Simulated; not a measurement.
# Yb2Ni2Al4, PBE: a self-consistent calculation at fixed positions

Program: an electronic-structure code (development build), plane waves with its own PAW datasets. The cell is strained, with displaced atoms. It was generated, and needn't be a real material.

## Input

Lengths are in Å, energies in eV and positions fractional. Keys for the starting density, mixing and convergence are left out.

```yaml
crystal:
  lattice:
    - [3.994477, -0.181128, -0.092562]
    - [2.218907, -5.182542, 0.047829]
    - [0.15634, 0.129884, -7.105098]
  atoms:
    - { symbol: Yb, position: [0.434193, 0.127135, 0.734803] }
    - { symbol: Yb, position: [0.563112, 0.866626, 0.25194] }
    - { symbol: Ni, position: [0.719446, 0.575553, 0.750484] }
    - { symbol: Ni, position: [0.292483, 0.42623, 0.258337] }
    - { symbol: Al, position: [0.166569, 0.694873, 0.937883] }
    - { symbol: Al, position: [0.835459, 0.300799, 0.437028] }
    - { symbol: Al, position: [0.859106, 0.287656, 0.053412] }
    - { symbol: Al, position: [0.151611, 0.699124, 0.554364] }
kpoints:
  mp_grid: { grid: [5, 4, 3], shift: [0.5, 0.0, 0.0] }
magnetization:
  spin_polarized: false
scf:
  occupations: { method: fermi_dirac }
  lower_state_search: "off"
hamiltonian:
  pseudopotentials: { kind: paw }
  xc: pbe
basis:
  ecutwfc: 420
```

## Result

- Free energy: -41423.5102 eV per cell, -5177.9388 eV per atom (its zero depends on the PAW datasets)
- Energy extrapolated to zero smearing: -41423.3462 eV per cell
- Valence electrons: 96
- k-points at the start of the run: 31
- Spin: not polarised

Electrons near each atom are the smooth valence density's integral over a sphere (radii in Å: Yb 1.40, Ni 1.38, Al 1.40). The spheres may overlap, only waves up to 11 Å⁻¹ are summed, and the values aren't ionic charges.

| Atom | Electrons |
|---|---|
| Yb 1 | 22.09 |
| Yb 2 | 22.08 |
| Ni 3 | 17.81 |
| Ni 4 | 17.81 |
| Al 5 | 2.19 |
| Al 6 | 2.24 |
| Al 7 | 2.15 |
| Al 8 | 2.23 |

Long-wave Fourier components of the smooth valence density, as its integral over the cell times exp(-iG·r), in electrons:

| h k l | d, Å | Re | Im |
|---|---|---|---|
| 0 0 1 | 7.095 | -3.21 | -0.07 |
| 0 1 0 | 5.074 | -3.01 | 0.66 |
| 0 1 -1 | 4.207 | -13.0 | 0.94 |
| 0 1 1 | 4.051 | 11.5 | 1.93 |
| 1 1 0 | 3.824 | -38.4 | -0.63 |
| 1 0 0 | 3.596 | -37.8 | -0.08 |
| 0 0 2 | 3.548 | -62.2 | -1.18 |
| 1 1 1 | 3.410 | 14.9 | -2.99 |
| 1 1 -1 | 3.324 | -11.2 | 0.13 |
| 1 0 1 | 3.284 | -11.3 | 2.48 |
| 1 0 -1 | 3.136 | 15.0 | 0.07 |
| 0 1 -2 | 2.963 | 3.55 | 2.49 |
| 0 1 2 | 2.854 | -0.11 | -4.05 |
| 1 2 0 | 2.700 | 5.47 | -1.35 |

This state isn't known to be the ground state.
